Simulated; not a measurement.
# TiCo3, r2SCAN: a self-consistent calculation at fixed positions

Program: an electronic-structure code (development build), plane waves with its own PAW datasets. The cell is a known structure type with other elements put in, at an estimated volume. It was generated, and needn't be a real material.

## Input

Lengths are in Å, energies in eV and positions fractional. Keys for the starting density, mixing and convergence are left out.

```yaml
crystal:
  lattice:
    - [3.69772189, 0.0, 0.0]
    - [0.0, 3.69772189, 0.0]
    - [0.0, 0.0, 3.69772189]
  atoms:
    - { symbol: Ti, position: [0.0, 0.0, 0.0] }
    - { symbol: Co, position: [0.0, 0.5, 0.5] }
    - { symbol: Co, position: [0.5, 0.0, 0.5] }
    - { symbol: Co, position: [0.5, 0.5, 0.0] }
kpoints:
  mp_grid: { grid: [5, 5, 5], shift: [0.0, 0.0, 0.0] }
magnetization:
  spin_polarized: false
scf:
  occupations: { method: fermi_dirac }
  lower_state_search: "off"
hamiltonian:
  pseudopotentials: { kind: paw }
  xc: r2scan
basis:
  ecutwfc: 500
```

## Result

- Free energy: -17898.8529 eV per cell, -4474.7132 eV per atom (its zero depends on the PAW datasets)
- Energy extrapolated to zero smearing: -17898.7714 eV per cell
- Valence electrons: 63
- k-points at the start of the run: 10
- Spin: not polarised

Electrons near each atom are the smooth valence density's integral over a sphere (radii in Å: Ti 1.40, Co 1.39). The spheres may overlap, only waves up to 11 Å⁻¹ are summed, and the values aren't ionic charges.

| Atom | Electrons |
|---|---|
| Ti 1 | 11.08 |
| Co 2 | 16.81 |
| Co 3 | 16.81 |
| Co 4 | 16.81 |

Long-wave Fourier components of the smooth valence density, as its integral over the cell times exp(-iG·r), in electrons:

| h k l | d, Å | Re | Im |
|---|---|---|---|
| 0 0 1 | 3.698 | -5.43 | 0.00 |
| 0 1 0 | 3.698 | -5.43 | 0.00 |
| 1 0 0 | 3.698 | -5.43 | 0.00 |
| 0 1 1 | 2.615 | -5.24 | 0.00 |
| 0 1 -1 | 2.615 | -5.24 | 0.00 |
| 1 0 1 | 2.615 | -5.24 | 0.00 |
| 1 0 -1 | 2.615 | -5.24 | 0.00 |
| 1 1 0 | 2.615 | -5.24 | 0.00 |
| 1 -1 0 | 2.615 | -5.24 | 0.00 |
| 1 1 1 | 2.135 | 35.3 | 0.00 |
| 1 1 -1 | 2.135 | 35.3 | 0.00 |
| 1 -1 1 | 2.135 | 35.3 | 0.00 |
| 1 -1 -1 | 2.135 | 35.3 | 0.00 |
| 0 0 2 | 1.849 | 30.9 | 0.00 |

This state isn't known to be the ground state.
